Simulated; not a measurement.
# As8Se8, r2SCAN: a self-consistent calculation at fixed positions

Program: an electronic-structure code (development build), plane waves with its own PAW datasets. The cell is a known structure type with other elements put in, then strained and with its atoms displaced. It was generated, and needn't be a real material.

## Input

Lengths are in Å, energies in eV and positions fractional. Keys for the starting density, mixing and convergence are left out.

```yaml
crystal:
  lattice:
    - [5.020633, 4.759203, -0.001638]
    - [4.962395, -4.697377, 0.042401]
    - [1.82488, 0.052491, -8.733965]
  atoms:
    - { symbol: As, position: [0.218497, 0.806207, 0.925671] }
    - { symbol: As, position: [0.205192, 0.781978, 0.543658] }
    - { symbol: As, position: [0.820945, 0.230923, 0.034718] }
    - { symbol: As, position: [0.773707, 0.22067, 0.445284] }
    - { symbol: As, position: [0.252094, 0.437691, 0.87936] }
    - { symbol: As, position: [0.558737, 0.775238, 0.611902] }
    - { symbol: As, position: [0.758073, 0.564765, 0.125823] }
    - { symbol: As, position: [0.430286, 0.233098, 0.375762] }
    - { symbol: Se, position: [0.061994, 0.946866, 0.747683] }
    - { symbol: Se, position: [0.955883, 0.042558, 0.258026] }
    - { symbol: Se, position: [0.51056, 0.905298, 0.819717] }
    - { symbol: Se, position: [0.10348, 0.490714, 0.660664] }
    - { symbol: Se, position: [0.514198, 0.117672, 0.156875] }
    - { symbol: Se, position: [0.916907, 0.497772, 0.349225] }
    - { symbol: Se, position: [0.552757, 0.450409, 0.762818] }
    - { symbol: Se, position: [0.450033, 0.551424, 0.248622] }
kpoints:
  mp_grid: { grid: [3, 3, 2], shift: [0.0, 0.5, 0.0] }
magnetization:
  spin_polarized: false
scf:
  occupations: { method: fermi_dirac, width: 0.0529 }
  lower_state_search: "off"
hamiltonian:
  pseudopotentials: { kind: paw }
  xc: r2scan
basis:
  ecutwfc: 500
```

## Result

- Free energy: -82740.6259 eV per cell, -5171.2891 eV per atom (its zero depends on the PAW datasets)
- Energy extrapolated to zero smearing: -82740.6259 eV per cell
- Valence electrons: 248
- k-points at the start of the run: 10
- Spin: not polarised

Electrons near each atom are the smooth valence density's integral over a sphere (radii in Å: As 1.40, Se 1.40). The spheres may overlap, only waves up to 11 Å⁻¹ are summed, and the values aren't ionic charges.

| Atom | Electrons |
|---|---|
| As 1 | 14.48 |
| As 2 | 14.22 |
| As 3 | 14.01 |
| As 4 | 14.24 |
| As 5 | 14.27 |
| As 6 | 14.24 |
| As 7 | 14.14 |
| As 8 | 14.26 |
| Se 9 | 15.32 |
| Se 10 | 15.01 |
| Se 11 | 15.44 |
| Se 12 | 15.26 |
| Se 13 | 15.26 |
| Se 14 | 15.22 |
| Se 15 | 15.23 |
| Se 16 | 15.22 |

Long-wave Fourier components of the smooth valence density, as its integral over the cell times exp(-iG·r), in electrons:

| h k l | d, Å | Re | Im |
|---|---|---|---|
| 0 0 1 | 8.741 | -2.85 | 2.78 |
| 1 0 0 | 6.833 | -15.1 | -2.14 |
| 0 1 0 | 6.764 | -16.0 | -2.28 |
| 1 0 1 | 5.813 | 32.7 | -0.03 |
| 0 1 1 | 5.727 | -35.3 | -0.76 |
| 0 1 -1 | 5.037 | 44.6 | -7.07 |
| 1 0 -1 | 5.036 | -47.8 | 3.31 |
| 1 1 0 | 4.890 | 36.7 | -1.42 |
| 1 -1 0 | 4.728 | -27.9 | -1.05 |
| 1 1 1 | 4.687 | 5.91 | -2.80 |
| 0 0 2 | 4.370 | -35.2 | 7.47 |
| 1 -1 1 | 4.175 | -13.4 | -4.62 |
| 1 -1 -1 | 4.142 | 24.5 | 2.50 |
| 1 0 2 | 3.955 | 32.1 | 4.46 |

This state isn't known to be the ground state.
